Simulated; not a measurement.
# Re8Sc4, a composed functional: a self-consistent calculation at fixed positions

Program: an electronic-structure code (development build), plane waves with its own PAW datasets. The cell is strained, with displaced atoms. It was generated, and needn't be a real material.

## Input

Lengths are in Å, energies in eV and positions fractional. Keys for the starting density, mixing and convergence are left out.

```yaml
crystal:
  lattice:
    - [5.186694, 0.008406, 0.019255]
    - [-2.586068, 4.475736, -0.010297]
    - [0.031387, -0.00126, 8.443677]
  atoms:
    - { symbol: Re, position: [0.024697, 0.003478, 0.985969] }
    - { symbol: Re, position: [0.991564, 0.020191, 0.517532] }
    - { symbol: Sc, position: [0.335646, 0.672312, 0.07271] }
    - { symbol: Sc, position: [0.688165, 0.36738, 0.563741] }
    - { symbol: Sc, position: [0.318582, 0.669691, 0.452607] }
    - { symbol: Sc, position: [0.656155, 0.351193, 0.932786] }
    - { symbol: Re, position: [0.848555, 0.663619, 0.251443] }
    - { symbol: Re, position: [0.154753, 0.858887, 0.744424] }
    - { symbol: Re, position: [0.352871, 0.186411, 0.238193] }
    - { symbol: Re, position: [0.153026, 0.319294, 0.744509] }
    - { symbol: Re, position: [0.822491, 0.163862, 0.254646] }
    - { symbol: Re, position: [0.690916, 0.883694, 0.758309] }
kpoints:
  mp_grid: { grid: [4, 4, 2], shift: [0.0, 0.0, 0.0] }
magnetization:
  spin_polarized: false
scf:
  occupations: { method: fermi_dirac }
  lower_state_search: "off"
hamiltonian:
  pseudopotentials: { kind: paw }
  xc: { exchange: { rpw86: 0.12, pbe: 0.88 }, correlation: lda }
basis:
  ecutwfc: 420
```

## Result

- Free energy: -96352.6117 eV per cell, -8029.3843 eV per atom (its zero depends on the PAW datasets)
- Energy extrapolated to zero smearing: -96352.4574 eV per cell
- Valence electrons: 164
- k-points at the start of the run: 20
- Spin: not polarised

Electrons near each atom are the smooth valence density's integral over a sphere (radii in Å: Re 1.40, Sc 1.40). The spheres may overlap, only waves up to 11 Å⁻¹ are summed, and the values aren't ionic charges.

| Atom | Electrons |
|---|---|
| Re 1 | 14.27 |
| Re 2 | 14.34 |
| Sc 3 | 9.73 |
| Sc 4 | 9.79 |
| Sc 5 | 9.73 |
| Sc 6 | 9.78 |
| Re 7 | 14.02 |
| Re 8 | 14.45 |
| Re 9 | 14.03 |
| Re 10 | 14.50 |
| Re 11 | 14.02 |
| Re 12 | 14.39 |

Long-wave Fourier components of the smooth valence density, as its integral over the cell times exp(-iG·r), in electrons:

| h k l | d, Å | Re | Im |
|---|---|---|---|
| 0 0 1 | 8.444 | -0.40 | 3.41 |
| 1 0 0 | 4.495 | 20.4 | 1.03 |
| 1 -1 0 | 4.482 | 17.1 | -2.19 |
| 0 1 0 | 4.480 | 19.2 | -4.27 |
| 0 0 2 | 4.222 | -21.3 | -3.29 |
| 1 0 1 | 3.978 | 3.59 | 3.63 |
| 1 -1 1 | 3.970 | -6.04 | 1.32 |
| 0 1 -1 | 3.958 | 6.78 | -6.68 |
| 1 0 -1 | 3.958 | -9.79 | -7.64 |
| 0 1 1 | 3.957 | -3.65 | 7.09 |
| 1 -1 -1 | 3.948 | 10.5 | -8.91 |
| 1 0 2 | 3.087 | -5.89 | -3.27 |
| 1 -1 2 | 3.083 | 0.19 | 0.61 |
| 0 1 -2 | 3.073 | -4.87 | 2.61 |

This state isn't known to be the ground state.
